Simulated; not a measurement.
# Sc4Sn4Mg2, a composed functional: a self-consistent calculation at fixed positions

Program: an electronic-structure code (development build), plane waves with its own PAW datasets. The cell is a known structure type with other elements put in, at an estimated volume, with no exact symmetry. It was generated, and needn't be a real material.

## Input

Lengths are in Å, energies in eV and positions fractional. Keys for the starting density, mixing and convergence are left out.

```yaml
crystal:
  lattice:
    - [7.58937106, 0.04140284, 0.03035137]
    - [0.04140284, 7.55448912, -0.03713206]
    - [0.01660804, -0.02031781, 4.11620526]
  atoms:
    - { symbol: Sc, position: [0.16473, 0.67774, 0.502313] }
    - { symbol: Sc, position: [0.323824, 0.176692, 0.499208] }
    - { symbol: Sc, position: [0.833551, 0.318713, 0.480015] }
    - { symbol: Sc, position: [0.667999, 0.827785, 0.498774] }
    - { symbol: Sn, position: [0.371581, 0.873114, 0.995708] }
    - { symbol: Sn, position: [0.130441, 0.381791, 0.994857] }
    - { symbol: Sn, position: [0.635152, 0.122358, 0.998414] }
    - { symbol: Sn, position: [0.875149, 0.632145, 0.999875] }
    - { symbol: Mg, position: [0.000324, 0.005604, 2.1e-05] }
    - { symbol: Mg, position: [0.502772, 0.50458, 0.98949] }
kpoints:
  mp_grid: { grid: [3, 3, 5], shift: [0.5, 0.0, 0.0] }
magnetization:
  spin_polarized: false
scf:
  occupations: { method: fermi_dirac }
  lower_state_search: "off"
hamiltonian:
  pseudopotentials: { kind: paw }
  xc: { exchange: { rpbe: 0.89, pbe: 0.11 }, correlation: lyp }
basis:
  ecutwfc: 420
```

## Result

- Free energy: -36532.3837 eV per cell, -3653.2384 eV per atom (its zero depends on the PAW datasets)
- Energy extrapolated to zero smearing: -36532.2933 eV per cell
- Valence electrons: 120
- k-points at the start of the run: 23
- Spin: not polarised

Electrons near each atom are the smooth valence density's integral over a sphere (radii in Å: Sc 1.40, Sn 1.40, Mg 1.40). The spheres may overlap, only waves up to 11 Å⁻¹ are summed, and the values aren't ionic charges.

| Atom | Electrons |
|---|---|
| Sc 1 | 9.48 |
| Sc 2 | 9.45 |
| Sc 3 | 9.46 |
| Sc 4 | 9.48 |
| Sn 5 | 12.50 |
| Sn 6 | 12.53 |
| Sn 7 | 12.50 |
| Sn 8 | 12.52 |
| Mg 9 | 8.91 |
| Mg 10 | 8.88 |

Long-wave Fourier components of the smooth valence density, as its integral over the cell times exp(-iG·r), in electrons:

| h k l | d, Å | Re | Im |
|---|---|---|---|
| 1 0 0 | 7.589 | 1.19 | 0.01 |
| 0 1 0 | 7.554 | 0.65 | 0.76 |
| 1 1 0 | 5.383 | -12.6 | 0.65 |
| 1 -1 0 | 5.324 | -12.8 | 1.74 |
| 0 0 1 | 4.116 | 25.5 | 0.27 |
| 2 0 0 | 3.794 | -2.40 | -0.75 |
| 0 2 0 | 3.777 | -2.59 | -0.97 |
| 1 0 1 | 3.630 | 1.12 | -0.55 |
| 0 1 -1 | 3.629 | 0.48 | 1.04 |
| 1 0 -1 | 3.606 | -1.36 | 1.25 |
| 0 1 1 | 3.599 | -1.22 | 0.64 |
| 2 1 0 | 3.406 | -5.74 | 2.13 |
| 1 2 0 | 3.396 | 6.44 | -1.64 |
| 2 -1 0 | 3.376 | 3.14 | -1.17 |

This state isn't known to be the ground state.
